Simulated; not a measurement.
# InNHo3, PBE: a self-consistent calculation at fixed positions

Program: an electronic-structure code (development build), plane waves with its own PAW datasets. The cell matches entry 1533899 of the Crystallography Open Database, at 1.000 times its volume per atom.

## Input

Lengths are in Å, energies in eV and positions fractional. Keys for the starting density, mixing and convergence are left out.

```yaml
crystal:
  lattice:
    - [4.760825, 0.0, 0.0]
    - [0.0, 4.760825, 0.0]
    - [0.0, 0.0, 4.760825]
  atoms:
    - { symbol: In, position: [0.0, 0.0, 0.0] }
    - { symbol: "N", position: [0.5, 0.5, 0.5] }
    - { symbol: Ho, position: [0.5, 0.5, 0.0] }
    - { symbol: Ho, position: [0.0, 0.5, 0.5] }
    - { symbol: Ho, position: [0.5, 0.0, 0.5] }
kpoints:
  mp_grid: { grid: [4, 4, 4], shift: [0.0, 0.0, 0.0] }
magnetization:
  spin_polarized: false
scf:
  occupations: { method: gaussian, width: 0.0848 }
  lower_state_search: "off"
hamiltonian:
  pseudopotentials: { kind: paw }
  xc: pbe
basis:
  ecutwfc: 420
```

## Result

- Free energy: -39936.1276 eV per cell, -7987.2255 eV per atom (its zero depends on the PAW datasets)
- Energy extrapolated to zero smearing: -39935.9671 eV per cell
- Valence electrons: 81
- k-points at the start of the run: 10
- Spin: not polarised

Electrons near each atom are the smooth valence density's integral over a sphere (radii in Å: In 1.40, N 1.02, Ho 1.40). The spheres may overlap, only waves up to 11 Å⁻¹ are summed, and the values aren't ionic charges.

| Atom | Electrons |
|---|---|
| In 1 | 11.57 |
| N 2 | 4.86 |
| Ho 3 | 19.07 |
| Ho 4 | 19.07 |
| Ho 5 | 19.07 |

Long-wave Fourier components of the smooth valence density, as its integral over the cell times exp(-iG·r), in electrons:

| h k l | d, Å | Re | Im |
|---|---|---|---|
| 0 0 1 | 4.761 | -11.3 | 0.00 |
| 0 1 0 | 4.761 | -11.3 | 0.00 |
| 1 0 0 | 4.761 | -11.3 | 0.00 |
| 0 1 1 | 3.366 | -2.45 | 0.00 |
| 0 1 -1 | 3.366 | -2.45 | 0.00 |
| 1 0 1 | 3.366 | -2.45 | 0.00 |
| 1 0 -1 | 3.366 | -2.45 | 0.00 |
| 1 1 0 | 3.366 | -2.45 | 0.00 |
| 1 -1 0 | 3.366 | -2.45 | 0.00 |
| 1 1 1 | 2.749 | 41.9 | 0.00 |
| 1 1 -1 | 2.749 | 41.9 | 0.00 |
| 1 -1 1 | 2.749 | 41.9 | 0.00 |
| 1 -1 -1 | 2.749 | 41.9 | 0.00 |
| 0 0 2 | 2.380 | 42.7 | 0.00 |

This state isn't known to be the ground state.
